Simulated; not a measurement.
# Se2LuTl, r2SCAN: a self-consistent calculation at fixed positions

Program: an electronic-structure code (development build), plane waves with its own PAW datasets. The cell is a known structure type with other elements put in, at an estimated volume. It was generated, and needn't be a real material.

## Input

Lengths are in Å, energies in eV and positions fractional. Keys for the starting density, mixing and convergence are left out.

```yaml
crystal:
  lattice:
    - [2.004428, 3.47177, 0.0]
    - [-2.004428, 3.47177, 0.0]
    - [-2.004428, 1.157253, 7.548741]
  atoms:
    - { symbol: Se, position: [0.23239, 0.53522, 0.69717] }
    - { symbol: Se, position: [0.76761, 0.46478, 0.30283] }
    - { symbol: Lu, position: [0.5, 0.0, 0.5] }
    - { symbol: Tl, position: [0.0, 0.0, 0.0] }
kpoints:
  mp_grid: { grid: [5, 5, 3], shift: [0.0, 0.0, 0.5] }
magnetization:
  spin_polarized: false
scf:
  occupations: { method: fermi_dirac }
  lower_state_search: "off"
hamiltonian:
  pseudopotentials: { kind: paw }
  xc: r2scan
basis:
  ecutwfc: 500
```

## Result

- Free energy: -37164.6336 eV per cell, -9291.1584 eV per atom (its zero depends on the PAW datasets)
- Energy extrapolated to zero smearing: -37164.6335 eV per cell
- Valence electrons: 70
- k-points at the start of the run: 24
- Spin: not polarised

Electrons near each atom are the smooth valence density's integral over a sphere (radii in Å: Se 1.40, Lu 1.40, Tl 1.40). The spheres may overlap, only waves up to 11 Å⁻¹ are summed, and the values aren't ionic charges.

| Atom | Electrons |
|---|---|
| Se 1 | 15.20 |
| Se 2 | 15.20 |
| Lu 3 | 22.90 |
| Tl 4 | 11.19 |

Long-wave Fourier components of the smooth valence density, as its integral over the cell times exp(-iG·r), in electrons:

| h k l | d, Å | Re | Im |
|---|---|---|---|
| 0 0 1 | 7.549 | -21.4 | 0.00 |
| 0 0 2 | 3.774 | 8.07 | 0.00 |
| 0 1 1 | 3.432 | -7.88 | 0.00 |
| 1 0 0 | 3.432 | -7.88 | 0.00 |
| 1 1 0 | 3.432 | -7.88 | 0.00 |
| 0 1 0 | 3.319 | 3.01 | 0.00 |
| 1 0 -1 | 3.319 | 3.01 | 0.00 |
| 1 1 1 | 3.319 | 3.01 | 0.00 |
| 0 1 2 | 2.960 | 43.5 | 0.00 |
| 1 1 -1 | 2.960 | 43.5 | 0.00 |
| 1 0 1 | 2.960 | 43.5 | 0.00 |
| 0 1 -1 | 2.755 | 0.88 | 0.00 |
| 1 0 -2 | 2.755 | 0.88 | 0.00 |
| 1 1 2 | 2.755 | 0.88 | 0.00 |

This state isn't known to be the ground state.
